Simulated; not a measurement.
# Ga2La, LDA: a self-consistent calculation at fixed positions

Program: an electronic-structure code (development build), plane waves with its own PAW datasets. The cell matches entry 1523111 of the Crystallography Open Database, at 0.964 times its volume per atom.

## Input

Lengths are in Å, energies in eV and positions fractional. Keys for the starting density, mixing and convergence are left out.

```yaml
crystal:
  lattice:
    - [4.26002008, 0.0, 0.0]
    - [-2.13001004, 3.68928801, 0.0]
    - [0.0, 0.0, 4.36076713]
  atoms:
    - { symbol: Ga, position: [0.3333, 0.6667, 0.5] }
    - { symbol: Ga, position: [0.6666, 0.3333, 0.5] }
    - { symbol: La, position: [0.0, 0.0, 0.0] }
kpoints:
  mp_grid: { grid: [5, 5, 4], shift: [0.0, 0.0, 0.0] }
magnetization:
  spin_polarized: false
scf:
  occupations: { method: fermi_dirac }
  lower_state_search: "off"
hamiltonian:
  pseudopotentials: { kind: paw }
  xc: lda
basis:
  ecutwfc: 420
```

## Result

- Free energy: -13492.2897 eV per cell, -4497.4299 eV per atom (its zero depends on the PAW datasets)
- Energy extrapolated to zero smearing: -13492.2666 eV per cell
- Valence electrons: 37
- k-points at the start of the run: 27
- Spin: not polarised

Electrons near each atom are the smooth valence density's integral over a sphere (radii in Å: Ga 1.40, La 1.40). The spheres may overlap, only waves up to 11 Å⁻¹ are summed, and the values aren't ionic charges.

| Atom | Electrons |
|---|---|
| Ga 1 | 12.25 |
| Ga 2 | 12.25 |
| La 3 | 8.17 |

Long-wave Fourier components of the smooth valence density, as its integral over the cell times exp(-iG·r), in electrons:

| h k l | d, Å | Re | Im |
|---|---|---|---|
| 0 0 1 | 4.361 | -15.0 | 0.00 |
| 0 1 0 | 3.689 | -4.74 | 0.00 |
| 1 0 0 | 3.689 | -4.74 | 0.00 |
| 1 -1 0 | 3.689 | -4.74 | 0.00 |
| 0 1 1 | 2.817 | 12.3 | 0.00 |
| 0 1 -1 | 2.817 | 12.3 | 0.00 |
| 1 0 1 | 2.817 | 12.3 | 0.00 |
| 1 0 -1 | 2.817 | 12.3 | 0.00 |
| 1 -1 1 | 2.817 | 12.3 | 0.00 |
| 1 -1 -1 | 2.817 | 12.3 | 0.00 |
| 0 0 2 | 2.180 | 16.6 | 0.00 |
| 1 1 0 | 2.130 | 16.2 | 0.00 |
| 1 -2 0 | 2.130 | 16.2 | 0.00 |
| 2 -1 0 | 2.130 | 16.2 | 0.01 |

This state isn't known to be the ground state.
